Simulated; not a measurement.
# Hg4O4, a composed functional: a self-consistent calculation at fixed positions

Program: an electronic-structure code (development build), plane waves with its own PAW datasets. The cell is strained, with displaced atoms. It was generated, and needn't be a real material.

## Input

Lengths are in Å, energies in eV and positions fractional. Keys for the starting density, mixing and convergence are left out.

```yaml
crystal:
  lattice:
    - [6.858074, -0.009828, 0.076101]
    - [-0.008205, 5.637904, 0.035134]
    - [0.04053, 0.022413, 3.655743]
  atoms:
    - { symbol: Hg, position: [0.116085, 0.250828, 0.230393] }
    - { symbol: Hg, position: [0.379867, 0.752531, 0.723126] }
    - { symbol: Hg, position: [0.60866, 0.238984, 0.264056] }
    - { symbol: Hg, position: [0.888678, 0.759925, 0.758222] }
    - { symbol: O, position: [0.371234, 0.256634, 0.596734] }
    - { symbol: O, position: [0.132459, 0.753311, 0.098451] }
    - { symbol: O, position: [0.867354, 0.241676, 0.914293] }
    - { symbol: O, position: [0.630393, 0.727155, 0.403123] }
kpoints:
  mp_grid: { grid: [3, 3, 5], shift: [0.0, 0.0, 0.5] }
magnetization:
  spin_polarized: false
scf:
  occupations: { method: methfessel_paxton, width: 0.1949 }
  lower_state_search: "off"
hamiltonian:
  pseudopotentials: { kind: paw }
  xc:
    exchange: { pbe: { weight: 1.0, kappa: 1.012, mu: 0.1389 } }
    correlation: { pbe: { weight: 1.0, beta: 0.0442 } }
basis:
  ecutwfc: 420
```

## Result

- Free energy: -57038.0521 eV per cell, -7129.7565 eV per atom (its zero depends on the PAW datasets)
- Energy extrapolated to zero smearing: -57038.0521 eV per cell
- Valence electrons: 104
- k-points at the start of the run: 23
- Spin: not polarised

Electrons near each atom are the smooth valence density's integral over a sphere (radii in Å: Hg 1.40, O 0.95). The spheres may overlap, only waves up to 11 Å⁻¹ are summed, and the values aren't ionic charges.

| Atom | Electrons |
|---|---|
| Hg 1 | 18.49 |
| Hg 2 | 18.54 |
| Hg 3 | 18.58 |
| Hg 4 | 18.47 |
| O 5 | 5.50 |
| O 6 | 5.48 |
| O 7 | 5.49 |
| O 8 | 5.48 |

Long-wave Fourier components of the smooth valence density, as its integral over the cell times exp(-iG·r), in electrons:

| h k l | d, Å | Re | Im |
|---|---|---|---|
| 1 0 0 | 6.857 | -0.04 | -1.32 |
| 0 1 0 | 5.638 | 1.81 | -0.03 |
| 1 -1 0 | 4.361 | 0.34 | -0.15 |
| 1 1 0 | 4.348 | 0.83 | 1.98 |
| 0 0 1 | 3.655 | -1.02 | -0.39 |
| 2 0 0 | 3.428 | 6.05 | 0.15 |
| 1 0 1 | 3.255 | 14.8 | 1.09 |
| 1 0 -1 | 3.196 | 14.4 | -0.54 |
| 0 1 1 | 3.084 | -39.6 | -1.58 |
| 0 1 -1 | 3.050 | 41.0 | -2.55 |
| 2 -1 0 | 2.933 | 31.3 | 1.85 |
| 2 1 0 | 2.925 | -30.6 | -0.34 |
| 1 1 1 | 2.831 | 6.08 | 1.80 |
| 0 2 0 | 2.819 | -63.4 | -0.76 |

This state isn't known to be the ground state.
